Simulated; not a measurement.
# CuO2Ca2Br2, r2SCAN: a self-consistent calculation at fixed positions

Program: an electronic-structure code (development build), plane waves with its own PAW datasets. The cell is a known structure type with other elements put in, then strained and with its atoms displaced. It was generated, and needn't be a real material.

## Input

Lengths are in Å, energies in eV and positions fractional. Keys for the starting density, mixing and convergence are left out.

```yaml
crystal:
  lattice:
    - [-0.000706, 4.103953, -0.076833]
    - [3.986298, -0.000706, -0.00878]
    - [2.009802, 2.20043, -7.731015]
  atoms:
    - { symbol: Cu, position: [0.028912, 0.986056, 0.995437] }
    - { symbol: O, position: [0.486682, 0.003638, 0.007473] }
    - { symbol: O, position: [0.004442, 0.532883, 0.994807] }
    - { symbol: Ca, position: [0.349966, 0.363975, 0.214195] }
    - { symbol: Ca, position: [0.600642, 0.589801, 0.790478] }
    - { symbol: Br, position: [0.215139, 0.161168, 0.646738] }
    - { symbol: Br, position: [0.814518, 0.820677, 0.369919] }
kpoints:
  mp_grid: { grid: [5, 5, 3], shift: [0.0, 0.5, 0.0] }
magnetization:
  spin_polarized: false
scf:
  occupations: { method: fermi_dirac, width: 0.0466 }
  lower_state_search: "off"
hamiltonian:
  pseudopotentials: { kind: paw }
  xc: r2scan
basis:
  ecutwfc: 500
```

## Result

- Free energy: -17006.3712 eV per cell, -2429.4816 eV per atom (its zero depends on the PAW datasets)
- Energy extrapolated to zero smearing: -17006.3681 eV per cell
- Valence electrons: 65
- k-points at the start of the run: 38
- Spin: not polarised

Electrons near each atom are the smooth valence density's integral over a sphere (radii in Å: Cu 1.40, O 0.95, Ca 1.40, Br 1.40). The spheres may overlap, only waves up to 11 Å⁻¹ are summed, and the values aren't ionic charges.

| Atom | Electrons |
|---|---|
| Cu 1 | 19.04 |
| O 2 | 5.65 |
| O 3 | 5.67 |
| Ca 4 | 8.37 |
| Ca 5 | 8.38 |
| Br 6 | 6.21 |
| Br 7 | 6.18 |

Long-wave Fourier components of the smooth valence density, as its integral over the cell times exp(-iG·r), in electrons:

| h k l | d, Å | Re | Im |
|---|---|---|---|
| 0 0 1 | 7.684 | 26.0 | 0.79 |
| 1 0 1 | 4.001 | 8.83 | -4.95 |
| 1 0 0 | 3.926 | 8.92 | -5.22 |
| 0 1 1 | 3.863 | 8.07 | 0.94 |
| 0 1 0 | 3.854 | 9.90 | 1.09 |
| 0 0 2 | 3.842 | 13.0 | 1.25 |
| 1 0 2 | 3.263 | 11.8 | 0.16 |
| 0 1 2 | 3.153 | 12.9 | 3.03 |
| 1 0 -1 | 3.144 | 14.5 | -2.70 |
| 0 1 -1 | 3.139 | 13.8 | 2.26 |
| 1 -1 0 | 2.859 | 20.8 | -5.71 |
| 1 1 1 | 2.858 | 20.8 | 2.42 |
| 1 1 2 | 2.705 | 6.54 | 1.84 |
| 1 -1 1 | 2.700 | 6.04 | -4.00 |

This state isn't known to be the ground state.
